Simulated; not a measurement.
# K2F6RhLa, a composed functional: a self-consistent calculation at fixed positions

Program: an electronic-structure code (development build), plane waves with its own PAW datasets. The cell is a known structure type with other elements put in, at an estimated volume. It was generated, and needn't be a real material.

## Input

Lengths are in Å, energies in eV and positions fractional. Keys for the starting density, mixing and convergence are left out.

```yaml
crystal:
  lattice:
    - [0.0, 4.268586, 4.268586]
    - [4.268586, 0.0, 4.268586]
    - [4.268586, 4.268586, 0.0]
  atoms:
    - { symbol: K, position: [0.25, 0.25, 0.25] }
    - { symbol: K, position: [0.75, 0.75, 0.75] }
    - { symbol: F, position: [0.762, 0.238, 0.238] }
    - { symbol: F, position: [0.238, 0.762, 0.238] }
    - { symbol: F, position: [0.238, 0.762, 0.762] }
    - { symbol: F, position: [0.762, 0.238, 0.762] }
    - { symbol: F, position: [0.238, 0.238, 0.762] }
    - { symbol: F, position: [0.762, 0.762, 0.238] }
    - { symbol: Rh, position: [0.0, 0.0, 0.0] }
    - { symbol: La, position: [0.5, 0.5, 0.5] }
kpoints:
  mp_grid: { grid: [4, 4, 4], shift: [0.0, 0.0, 0.0] }
magnetization:
  spin_polarized: false
scf:
  occupations: { method: fermi_dirac }
  lower_state_search: "off"
hamiltonian:
  pseudopotentials: { kind: paw }
  xc: { exchange: r2scan, correlation: pbe }
total_charge: 1
basis:
  ecutwfc: 500
```

## Result

- Free energy: -20641.5818 eV per cell, -2064.1582 eV per atom (its zero depends on the PAW datasets)
- Energy extrapolated to zero smearing: -20641.4886 eV per cell
- Valence electrons: 87
- k-points at the start of the run: 8
- Spin: not polarised

Electrons near each atom are the smooth valence density's integral over a sphere (radii in Å: K 1.40, F 0.96, Rh 1.40, La 1.40). The spheres may overlap, only waves up to 11 Å⁻¹ are summed, and the values aren't ionic charges.

| Atom | Electrons |
|---|---|
| K 1 | 7.79 |
| K 2 | 7.79 |
| F 3 | 6.79 |
| F 4 | 6.79 |
| F 5 | 6.79 |
| F 6 | 6.79 |
| F 7 | 6.79 |
| F 8 | 6.79 |
| Rh 9 | 16.43 |
| La 10 | 8.38 |

Long-wave Fourier components of the smooth valence density, as its integral over the cell times exp(-iG·r), in electrons:

| h k l | d, Å | Re | Im |
|---|---|---|---|
| 0 0 1 | 4.929 | 9.79 | 0.00 |
| 0 1 0 | 4.929 | 9.79 | 0.00 |
| 1 0 0 | 4.929 | 9.79 | 0.00 |
| 1 1 1 | 4.929 | 9.79 | 0.00 |
| 0 1 1 | 4.269 | 19.4 | 0.00 |
| 1 0 1 | 4.269 | 19.4 | 0.00 |
| 1 1 0 | 4.269 | 19.4 | 0.00 |
| 0 1 -1 | 3.018 | 14.1 | 0.00 |
| 1 0 -1 | 3.018 | 14.1 | 0.00 |
| 1 1 2 | 3.018 | 14.1 | 0.00 |
| 1 2 1 | 3.018 | 14.1 | 0.00 |
| 1 -1 0 | 3.018 | 14.1 | 0.00 |
| 2 1 1 | 3.018 | 14.1 | 0.00 |
| 0 1 2 | 2.574 | 5.48 | 0.00 |

This state isn't known to be the ground state.
